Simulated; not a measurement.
# Rh2Se4, PBE: a self-consistent calculation at fixed positions

Program: an electronic-structure code (development build), plane waves with its own PAW datasets. The cell is a known structure type with other elements put in, at an estimated volume. It was generated, and needn't be a real material.

## Input

Lengths are in Å, energies in eV and positions fractional. Keys for the starting density, mixing and convergence are left out.

```yaml
crystal:
  lattice:
    - [3.700101, 0.0, 0.0]
    - [0.0, 5.052611, 0.0]
    - [0.0, 0.0, 6.002894]
  atoms:
    - { symbol: Rh, position: [0.0, 0.0, 0.0] }
    - { symbol: Rh, position: [0.5, 0.5, 0.5] }
    - { symbol: Se, position: [0.0, 0.22, 0.36] }
    - { symbol: Se, position: [0.5, 0.28, 0.86] }
    - { symbol: Se, position: [0.0, 0.78, 0.64] }
    - { symbol: Se, position: [0.5, 0.72, 0.14] }
kpoints:
  mp_grid: { grid: [5, 4, 3], shift: [0.0, 0.5, 0.5] }
magnetization:
  spin_polarized: false
scf:
  occupations: { method: fermi_dirac, width: 0.0566 }
  lower_state_search: "off"
hamiltonian:
  pseudopotentials: { kind: paw }
  xc: pbe
basis:
  ecutwfc: 420
```

## Result

- Free energy: -34684.2447 eV per cell, -5780.7074 eV per atom (its zero depends on the PAW datasets)
- Energy extrapolated to zero smearing: -34684.2146 eV per cell
- Valence electrons: 98
- k-points at the start of the run: 12
- Spin: not polarised

Electrons near each atom are the smooth valence density's integral over a sphere (radii in Å: Rh 1.40, Se 1.40). The spheres may overlap, only waves up to 11 Å⁻¹ are summed, and the values aren't ionic charges.

| Atom | Electrons |
|---|---|
| Rh 1 | 16.56 |
| Rh 2 | 16.56 |
| Se 3 | 15.08 |
| Se 4 | 15.08 |
| Se 5 | 15.08 |
| Se 6 | 15.08 |

Long-wave Fourier components of the smooth valence density, as its integral over the cell times exp(-iG·r), in electrons:

| h k l | d, Å | Re | Im |
|---|---|---|---|
| 0 1 1 | 3.866 | 19.4 | 0.00 |
| 0 1 -1 | 3.866 | 19.4 | 0.00 |
| 1 0 1 | 3.150 | -6.20 | 0.00 |
| 1 0 -1 | 3.150 | -6.20 | 0.00 |
| 0 0 2 | 3.001 | 13.4 | 0.00 |
| 1 1 0 | 2.985 | 29.4 | 0.00 |
| 1 -1 0 | 2.985 | 29.4 | 0.00 |
| 1 1 1 | 2.673 | -30.2 | 0.00 |
| 1 1 -1 | 2.673 | 30.2 | 0.00 |
| 1 -1 1 | 2.673 | 30.2 | 0.00 |
| 1 -1 -1 | 2.673 | -30.2 | 0.00 |
| 0 1 2 | 2.580 | 37.6 | 0.00 |
| 0 1 -2 | 2.580 | -37.6 | 0.00 |
| 0 2 0 | 2.526 | -17.6 | 0.00 |

This state isn't known to be the ground state.
